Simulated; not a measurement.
# V2Sb4Cu2, r2SCAN +U with spin-orbit coupling: a self-consistent calculation at fixed positions

Program: an electronic-structure code (development build), plane waves with its own PAW datasets. The cell is a known structure type with other elements put in, at an estimated volume. It was generated, and needn't be a real material.

## Input

Lengths are in Å, energies in eV and positions fractional. Keys for the starting density, mixing and convergence are left out.

```yaml
crystal:
  lattice:
    - [4.0638, 0.0, 0.0]
    - [0.0, 4.0638, 0.0]
    - [0.0, 0.0, 9.537589]
  atoms:
    - { symbol: V, position: [0.25, 0.25, 0.2518], spin: 2, spin_axis: [-0.43813, -0.07112, 0.89609] }
    - { symbol: V, position: [0.75, 0.75, 0.7482], spin: 2, spin_axis: [-0.43813, -0.07112, 0.89609] }
    - { symbol: Sb, position: [0.25, 0.25, 0.6561] }
    - { symbol: Sb, position: [0.75, 0.75, 0.3439] }
    - { symbol: Sb, position: [0.75, 0.25, 0.5] }
    - { symbol: Sb, position: [0.25, 0.75, 0.5] }
    - { symbol: Cu, position: [0.75, 0.25, 0.0], spin: 1, spin_axis: [-0.43813, -0.07112, 0.89609] }
    - { symbol: Cu, position: [0.25, 0.75, 0.0], spin: 1, spin_axis: [-0.43813, -0.07112, 0.89609] }
kpoints:
  mp_grid: { grid: [5, 5, 2], shift: [0.5, 0.5, 0.0] }
magnetization:
  noncollinear: true
  spin_orbit: true
scf:
  occupations: { method: fermi_dirac }
hamiltonian:
  pseudopotentials: { kind: paw_fr }
  xc: r2scan
  hubbard:
    projectors: all-electron-ortho-atomic
    sites:
      - { species: Cu, l: d, u: 6.21, j: 1.0 }
      - { species: V, l: d, u: 6.58, j: 0.97 }
basis:
  ecutwfc: 500
```

## Result

- Free energy: -45023.4016 eV per cell, -5627.9252 eV per atom (its zero depends on the PAW datasets)
- Energy extrapolated to zero smearing: -45023.3488 eV per cell
- Valence electrons: 124
- k-points at the start of the run: 50 (the crystal's symmetry wasn't imposed)
- Spin: spinor wavefunctions
- Total spin moment of the cell: about (0.0, 0.0, 0.0) μB

Electrons near each atom are the smooth valence density's integral over a sphere (radii in Å: V 1.40, Sb 1.40, Cu 1.40). The spheres may overlap, only waves up to 11 Å⁻¹ are summed, and the values aren't ionic charges. The spin moments are the program's own, under a smooth weight round each atom that overlaps its neighbours', so an atom can show some of a neighbour's spin and they needn't add up to the total.

| Atom | Electrons | Spin moment (x, y, z), μB |
|---|---|---|
| V 1 | 11.91 | 0.00, 0.00, 0.00 |
| V 2 | 11.91 | 0.00, 0.00, 0.00 |
| Sb 3 | 13.78 | 0.00, 0.00, 0.00 |
| Sb 4 | 13.78 | 0.00, 0.00, 0.00 |
| Sb 5 | 13.94 | -0.02, 0.00, 0.04 |
| Sb 6 | 13.94 | 0.02, 0.00, -0.04 |
| Cu 7 | 18.06 | 0.00, 0.00, 0.00 |
| Cu 8 | 18.06 | 0.00, 0.00, 0.00 |

Eigenvalues of the Hubbard occupation matrices (spin and orbital together):

- V 1 3d: 0.02 0.02 0.02 0.02 0.05 0.05 0.92 0.93 0.94 0.94
- V 2 3d: 0.02 0.02 0.02 0.02 0.05 0.05 0.92 0.93 0.94 0.94
- Cu 7 3d: 0.99 0.99 0.99 0.99 0.99 0.99 0.99 0.99 1.00 1.00
- Cu 8 3d: 0.99 0.99 0.99 0.99 0.99 0.99 0.99 0.99 1.00 1.00

Long-wave Fourier components of the smooth valence density, as its integral over the cell times exp(-iG·r), in electrons:

| h k l | d, Å | Re | Im |
|---|---|---|---|
| 0 0 1 | 9.538 | -7.06 | 0.00 |
| 0 0 2 | 4.769 | 27.3 | 0.00 |
| 0 1 1 | 3.739 | -1.91 | 0.00 |
| 0 1 -1 | 3.739 | 1.91 | 0.00 |
| 1 0 1 | 3.739 | -1.91 | 0.00 |
| 1 0 -1 | 3.739 | 1.91 | 0.00 |
| 0 0 3 | 3.179 | 30.3 | 0.00 |
| 0 1 2 | 3.093 | -16.4 | 0.00 |
| 0 1 -2 | 3.093 | 16.4 | 0.00 |
| 1 0 2 | 3.093 | -16.4 | 0.00 |
| 1 0 -2 | 3.093 | 16.4 | 0.00 |
| 1 1 0 | 2.873 | 12.3 | 0.00 |
| 1 -1 0 | 2.873 | -12.3 | 0.00 |
| 1 1 1 | 2.751 | 20.9 | 0.00 |

This state isn't known to be the ground state.
